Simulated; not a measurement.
# AuO2Rb, PBE: a self-consistent calculation at fixed positions

Program: an electronic-structure code (development build), plane waves with its own PAW datasets. The cell is a known structure type with other elements put in, at an estimated volume. It was generated, and needn't be a real material.

## Input

Lengths are in Å, energies in eV and positions fractional. Keys for the starting density, mixing and convergence are left out.

```yaml
crystal:
  lattice:
    - [3.441102, 0.0, 0.0]
    - [-1.720551, 2.980084, 0.0]
    - [-1.720551, 0.993361, 6.330028]
  atoms:
    - { symbol: Au, position: [0.5, 0.5, 0.5] }
    - { symbol: O, position: [0.22, 0.78, 0.66] }
    - { symbol: O, position: [0.78, 0.22, 0.34] }
    - { symbol: Rb, position: [0.0, 0.0, 0.0] }
kpoints:
  mp_grid: { grid: [6, 6, 3], shift: [0.0, 0.0, 0.0] }
magnetization:
  spin_polarized: false
scf:
  occupations: { method: fermi_dirac }
  lower_state_search: "off"
hamiltonian:
  pseudopotentials: { kind: paw }
  xc: pbe
basis:
  ecutwfc: 420
```

## Result

- Free energy: -17547.9930 eV per cell, -4386.9983 eV per atom (its zero depends on the PAW datasets)
- Energy extrapolated to zero smearing: -17547.9490 eV per cell
- Valence electrons: 40
- k-points at the start of the run: 34
- Spin: not polarised

Electrons near each atom are the smooth valence density's integral over a sphere (radii in Å: Au 1.40, O 0.95, Rb 1.40). The spheres may overlap, only waves up to 11 Å⁻¹ are summed, and the values aren't ionic charges.

| Atom | Electrons |
|---|---|
| Au 1 | 17.76 |
| O 2 | 5.52 |
| O 3 | 5.52 |
| Rb 4 | 7.51 |

Long-wave Fourier components of the smooth valence density, as the integral over the cell of the density times exp(-iG·r), in electrons:

| h k l | d, Å | Re | Im |
|---|---|---|---|
| 0 0 1 | 6.330 | -15.7 | 0.00 |
| 0 0 2 | 3.165 | 12.5 | 0.00 |
| 0 1 0 | 2.944 | -5.75 | 0.00 |
| 1 0 0 | 2.944 | -5.75 | 0.00 |
| 1 -1 -1 | 2.944 | -5.75 | 0.00 |
| 1 -1 0 | 2.843 | 6.96 | 0.00 |
| 0 1 1 | 2.843 | 6.96 | 0.00 |
| 1 0 -1 | 2.843 | 6.96 | 0.00 |
| 0 1 -1 | 2.524 | 18.7 | 0.00 |
| 1 0 1 | 2.524 | 18.7 | 0.00 |
| 1 -1 -2 | 2.524 | 18.7 | 0.00 |
| 0 1 2 | 2.345 | -0.42 | 0.00 |
| 1 0 -2 | 2.345 | -0.42 | 0.00 |
| 1 -1 1 | 2.345 | -0.42 | 0.00 |

This state isn't known to be the ground state.
